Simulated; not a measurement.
# TlC2, r2SCAN: a self-consistent calculation at fixed positions

Program: an electronic-structure code (development build), plane waves with its own PAW datasets. The cell is a crystal's, with a point defect. It was generated, and needn't be a real material.

## Input

Lengths are in Å, energies in eV and positions fractional. Keys for the starting density, mixing and convergence are left out.

```yaml
crystal:
  lattice:
    - [8.098836, -0.017579, 0.21365]
    - [-0.00879, 4.128043, -0.003032]
    - [0.106825, -0.003032, 4.029352]
  atoms:
    - { symbol: Tl, position: [0.503946, 0.968851, 0.039111] }
    - { symbol: C, position: [0.250023, 0.44514, 0.52637] }
    - { symbol: C, position: [0.755175, 0.499018, 0.421804] }
kpoints:
  mp_grid: { grid: [3, 4, 5], shift: [0.0, 0.5, 0.0] }
magnetization:
  spin_polarized: false
scf:
  occupations: { method: fermi_dirac }
  lower_state_search: "off"
hamiltonian:
  pseudopotentials: { kind: paw }
  xc: r2scan
basis:
  ecutwfc: 500
```

## Result

- Free energy: -11945.8868 eV per cell, -3981.9623 eV per atom (its zero depends on the PAW datasets)
- Energy extrapolated to zero smearing: -11945.7655 eV per cell
- Valence electrons: 21
- k-points at the start of the run: 30
- Spin: not polarised

Electrons near each atom are the smooth valence density's integral over a sphere (radii in Å: Tl 1.40, C 1.06). The spheres may overlap, only waves up to 11 Å⁻¹ are summed, and the values aren't ionic charges.

| Atom | Electrons |
|---|---|
| Tl 1 | 11.06 |
| C 2 | 2.86 |
| C 3 | 2.86 |

Long-wave Fourier components of the smooth valence density, as its integral over the cell times exp(-iG·r), in electrons:

| h k l | d, Å | Re | Im |
|---|---|---|---|
| 1 0 0 | 8.090 | -11.5 | 0.29 |
| 0 1 0 | 4.128 | 3.30 | 0.77 |
| 2 0 0 | 4.045 | 3.31 | -0.26 |
| 0 0 1 | 4.025 | 3.38 | -2.99 |
| 1 -1 0 | 3.683 | -7.26 | 1.65 |
| 1 0 1 | 3.682 | -6.37 | 2.46 |
| 1 1 0 | 3.671 | -9.04 | -1.55 |
| 1 0 -1 | 3.530 | -9.43 | -1.49 |
| 2 0 1 | 2.932 | 10.2 | -1.47 |
| 2 -1 0 | 2.895 | 10.3 | -2.42 |
| 0 1 -1 | 2.884 | 9.44 | 2.87 |
| 2 1 0 | 2.883 | 10.4 | 1.52 |
| 0 1 1 | 2.880 | 10.2 | 0.96 |
| 2 0 -1 | 2.781 | 9.73 | 0.54 |

This state isn't known to be the ground state.
